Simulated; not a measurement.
# Au4Se8Lu4, a composed functional: a self-consistent calculation at fixed positions

Program: an electronic-structure code (development build), plane waves with its own PAW datasets. The cell is a known structure type with other elements put in, at an estimated volume. It was generated, and needn't be a real material.

## Input

Lengths are in Å, energies in eV and positions fractional. Keys for the starting density, mixing and convergence are left out.

```yaml
crystal:
  lattice:
    - [7.114297, 0.0, 0.0]
    - [0.0, 8.521688, 0.0]
    - [-1.797512, 0.0, 6.602273]
  atoms:
    - { symbol: Au, position: [0.2176, 0.6311, 0.0087] }
    - { symbol: Au, position: [0.7824, 0.1311, 0.4913] }
    - { symbol: Au, position: [0.7824, 0.3689, 0.9913] }
    - { symbol: Au, position: [0.2176, 0.8689, 0.5087] }
    - { symbol: Se, position: [0.4157, 0.8314, 0.2506] }
    - { symbol: Se, position: [0.5843, 0.3314, 0.2494] }
    - { symbol: Se, position: [0.5843, 0.1686, 0.7494] }
    - { symbol: Se, position: [0.4157, 0.6686, 0.7506] }
    - { symbol: Lu, position: [0.275, 0.366, 0.488] }
    - { symbol: Lu, position: [0.725, 0.866, 0.012] }
    - { symbol: Lu, position: [0.725, 0.634, 0.512] }
    - { symbol: Lu, position: [0.275, 0.134, 0.988] }
    - { symbol: Se, position: [0.9795, 0.5764, 0.2122] }
    - { symbol: Se, position: [0.0205, 0.0764, 0.2878] }
    - { symbol: Se, position: [0.0205, 0.4236, 0.7878] }
    - { symbol: Se, position: [0.9795, 0.9236, 0.7122] }
kpoints:
  mp_grid: { grid: [3, 2, 3], shift: [0.0, 0.0, 0.0] }
magnetization:
  spin_polarized: false
scf:
  occupations: { method: fermi_dirac }
  lower_state_search: "off"
hamiltonian:
  pseudopotentials: { kind: paw }
  xc: { exchange: r2scan, correlation: pbesol }
basis:
  ecutwfc: 500
```

## Result

- Free energy: -155615.6617 eV per cell, -9725.9789 eV per atom (its zero depends on the PAW datasets)
- Energy extrapolated to zero smearing: -155615.5726 eV per cell
- Valence electrons: 304
- k-points at the start of the run: 10
- Spin: not polarised

Electrons near each atom are the smooth valence density's integral over a sphere (radii in Å: Au 1.40, Se 1.40, Lu 1.40). The spheres may overlap, only waves up to 11 Å⁻¹ are summed, and the values aren't ionic charges.

| Atom | Electrons |
|---|---|
| Au 1 | 17.99 |
| Au 2 | 17.99 |
| Au 3 | 17.99 |
| Au 4 | 17.99 |
| Se 5 | 15.18 |
| Se 6 | 15.18 |
| Se 7 | 15.18 |
| Se 8 | 15.18 |
| Lu 9 | 22.57 |
| Lu 10 | 22.57 |
| Lu 11 | 22.57 |
| Lu 12 | 22.57 |
| Se 13 | 15.22 |
| Se 14 | 15.22 |
| Se 15 | 15.22 |
| Se 16 | 15.22 |

Long-wave Fourier components of the smooth valence density, as its integral over the cell times exp(-iG·r), in electrons:

| h k l | d, Å | Re | Im |
|---|---|---|---|
| 1 0 0 | 6.864 | 7.25 | 0.00 |
| 1 1 0 | 5.346 | 4.50 | 0.00 |
| 1 -1 0 | 5.346 | -4.50 | 0.00 |
| 0 1 1 | 5.219 | 1.47 | 0.00 |
| 0 1 -1 | 5.219 | 1.47 | 0.00 |
| 1 1 -1 | 4.645 | -14.9 | 0.00 |
| 1 -1 -1 | 4.645 | -14.9 | 0.00 |
| 0 2 0 | 4.261 | -10.8 | 0.00 |
| 1 1 1 | 3.792 | -37.7 | 0.00 |
| 1 -1 1 | 3.792 | -37.7 | 0.00 |
| 1 2 0 | 3.620 | 50.0 | 0.00 |
| 1 -2 0 | 3.620 | 50.0 | 0.00 |
| 0 2 1 | 3.580 | 5.34 | 0.00 |
| 0 2 -1 | 3.580 | -5.34 | 0.00 |

This state isn't known to be the ground state.
